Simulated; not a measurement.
# O8H4P2Cs2, r2SCAN: a self-consistent calculation at fixed positions

Program: an electronic-structure code (development build), plane waves with its own PAW datasets. The cell is strained, with displaced atoms. It was generated, and needn't be a real material.

## Input

Lengths are in Å, energies in eV and positions fractional. Keys for the starting density, mixing and convergence are left out.

```yaml
crystal:
  lattice:
    - [7.93899, -0.079633, -0.049511]
    - [-0.064244, 6.246898, -0.045329]
    - [-1.520338, -0.018053, 4.795791]
  atoms:
    - { symbol: O, position: [0.327217, 0.754994, 0.851977] }
    - { symbol: O, position: [0.676205, 0.252889, 0.153699] }
    - { symbol: H, position: [0.347203, 0.74589, 0.194367] }
    - { symbol: H, position: [0.654038, 0.24993, 0.800773] }
    - { symbol: P, position: [0.234901, 0.751081, 0.531398] }
    - { symbol: P, position: [0.75988, 0.247738, 0.463403] }
    - { symbol: O, position: [0.395457, 0.752662, 0.391534] }
    - { symbol: O, position: [0.610545, 0.249022, 0.611569] }
    - { symbol: H, position: [0.002144, 0.488179, 0.495673] }
    - { symbol: H, position: [0.996226, 0.003978, 0.50181] }
    - { symbol: O, position: [0.129469, 0.554938, 0.410814] }
    - { symbol: O, position: [0.874645, 0.052899, 0.588799] }
    - { symbol: O, position: [0.868459, 0.441014, 0.592181] }
    - { symbol: O, position: [0.128394, 0.947325, 0.415712] }
    - { symbol: Cs, position: [0.265561, 0.245368, 0.027952] }
    - { symbol: Cs, position: [0.726962, 0.753119, 0.954956] }
kpoints:
  mp_grid: { grid: [3, 3, 4], shift: [0.0, 0.0, 0.5] }
magnetization:
  spin_polarized: false
scf:
  occupations: { method: fermi_dirac }
  lower_state_search: "off"
hamiltonian:
  pseudopotentials: { kind: paw }
  xc: r2scan
basis:
  ecutwfc: 500
```

## Result

- Free energy: -17512.1884 eV per cell, -1094.5118 eV per atom (its zero depends on the PAW datasets)
- Energy extrapolated to zero smearing: -17512.1884 eV per cell
- Valence electrons: 80
- k-points at the start of the run: 18
- Spin: not polarised

Electrons near each atom are the smooth valence density's integral over a sphere (radii in Å: O 0.95, H 0.66, P 1.39, Cs 1.40). The spheres may overlap, only waves up to 11 Å⁻¹ are summed, and the values aren't ionic charges.

| Atom | Electrons |
|---|---|
| O 1 | 5.87 |
| O 2 | 5.93 |
| H 3 | 1.11 |
| H 4 | 1.22 |
| P 5 | 9.65 |
| P 6 | 9.98 |
| O 7 | 6.03 |
| O 8 | 6.12 |
| H 9 | 0.65 |
| H 10 | 0.71 |
| O 11 | 6.00 |
| O 12 | 5.96 |
| O 13 | 5.99 |
| O 14 | 5.97 |
| Cs 15 | 6.69 |
| Cs 16 | 6.69 |

Long-wave Fourier components of the smooth valence density, as its integral over the cell times exp(-iG·r), in electrons:

| h k l | d, Å | Re | Im |
|---|---|---|---|
| 1 0 0 | 7.551 | 1.22 | 0.17 |
| 0 1 0 | 6.245 | 0.71 | -0.19 |
| 1 -1 0 | 4.870 | -17.8 | 0.21 |
| 0 0 1 | 4.786 | -16.4 | 0.69 |
| 1 0 -1 | 4.760 | -5.46 | -0.28 |
| 1 1 0 | 4.758 | 18.0 | -0.95 |
| 0 1 -1 | 3.825 | -0.07 | -0.15 |
| 1 -1 -1 | 3.787 | 16.7 | -0.38 |
| 1 1 -1 | 3.785 | -17.6 | 0.14 |
| 2 0 0 | 3.776 | -16.8 | -0.45 |
| 0 1 1 | 3.773 | -0.10 | 0.38 |
| 1 0 1 | 3.575 | -17.1 | -0.16 |
| 2 0 -1 | 3.542 | 0.22 | 0.44 |
| 2 -1 0 | 3.265 | 9.60 | -0.27 |

This state isn't known to be the ground state.
